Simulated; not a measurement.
# Cs2Fe4Se5S, a composed functional: a self-consistent calculation at fixed positions

Program: an electronic-structure code (development build), plane waves with its own PAW datasets. The cell is a crystal's, with a point defect. It was generated, and needn't be a real material.

## Input

Lengths are in Å, energies in eV and positions fractional. Keys for the starting density, mixing and convergence are left out.

```yaml
crystal:
  lattice:
    - [4.970686, 6.089001, 0.022251]
    - [4.980088, -6.096728, 0.01231]
    - [-0.019903, -0.004705, -5.769318]
  atoms:
    - { symbol: Cs, position: [0.678143, 0.329813, 0.738053] }
    - { symbol: Cs, position: [0.322448, 0.6816, 0.238489] }
    - { symbol: Fe, position: [0.868164, 0.835415, 0.991886] }
    - { symbol: Fe, position: [0.150389, 0.144841, 0.498689] }
    - { symbol: Fe, position: [0.16562, 0.178899, 0.999306] }
    - { symbol: Fe, position: [0.859915, 0.857749, 0.465528] }
    - { symbol: Se, position: [0.098926, 0.868805, 0.727295] }
    - { symbol: Se, position: [0.87381, 0.116047, 0.249185] }
    - { symbol: Se, position: [0.641921, 0.824206, 0.771255] }
    - { symbol: S, position: [0.373231, 0.152082, 0.238729] }
    - { symbol: Se, position: [0.820917, 0.641967, 0.226009] }
    - { symbol: Se, position: [0.146303, 0.392903, 0.760286] }
kpoints:
  mp_grid: { grid: [3, 3, 3], shift: [0.0, 0.5, 0.0] }
magnetization:
  spin_polarized: false
scf:
  occupations: { method: fermi_dirac }
  lower_state_search: "off"
hamiltonian:
  pseudopotentials: { kind: paw }
  xc: { exchange: rpw86, correlation: none }
basis:
  ecutwfc: 420
```

## Result

- Free energy: -57371.9124 eV per cell, -4780.9927 eV per atom (its zero depends on the PAW datasets)
- Energy extrapolated to zero smearing: -57371.6846 eV per cell
- Valence electrons: 168
- k-points at the start of the run: 14
- Spin: not polarised

Electrons near each atom are the smooth valence density's integral over a sphere (radii in Å: Cs 1.40, Fe 1.40, Se 1.40, S 1.32). The spheres may overlap, only waves up to 11 Å⁻¹ are summed, and the values aren't ionic charges.

| Atom | Electrons |
|---|---|
| Cs 1 | 6.65 |
| Cs 2 | 6.64 |
| Fe 3 | 16.31 |
| Fe 4 | 15.51 |
| Fe 5 | 15.68 |
| Fe 6 | 15.93 |
| Se 7 | 15.06 |
| Se 8 | 14.98 |
| Se 9 | 15.11 |
| S 10 | 5.32 |
| Se 11 | 15.48 |
| Se 12 | 15.06 |

Long-wave Fourier components of the smooth valence density, as its integral over the cell times exp(-iG·r), in electrons:

| h k l | d, Å | Re | Im |
|---|---|---|---|
| 0 1 0 | 7.713 | 36.3 | 11.8 |
| 1 0 0 | 7.702 | 54.7 | 8.86 |
| 1 -1 0 | 6.093 | 65.6 | 7.05 |
| 0 0 1 | 5.769 | 3.64 | 6.90 |
| 1 1 0 | 4.975 | -24.6 | 3.32 |
| 1 0 -1 | 4.632 | -20.3 | 4.80 |
| 0 1 -1 | 4.630 | -1.92 | 2.96 |
| 0 1 1 | 4.610 | -10.2 | -0.11 |
| 1 0 1 | 4.603 | 16.7 | -1.22 |
| 1 -1 -1 | 4.193 | 8.01 | 3.55 |
| 1 -1 1 | 4.186 | -5.33 | 0.17 |
| 0 2 0 | 3.857 | -33.6 | 8.40 |
| 2 0 0 | 3.851 | -29.3 | -8.10 |
| 1 1 -1 | 3.781 | -8.68 | 9.30 |

This state isn't known to be the ground state.
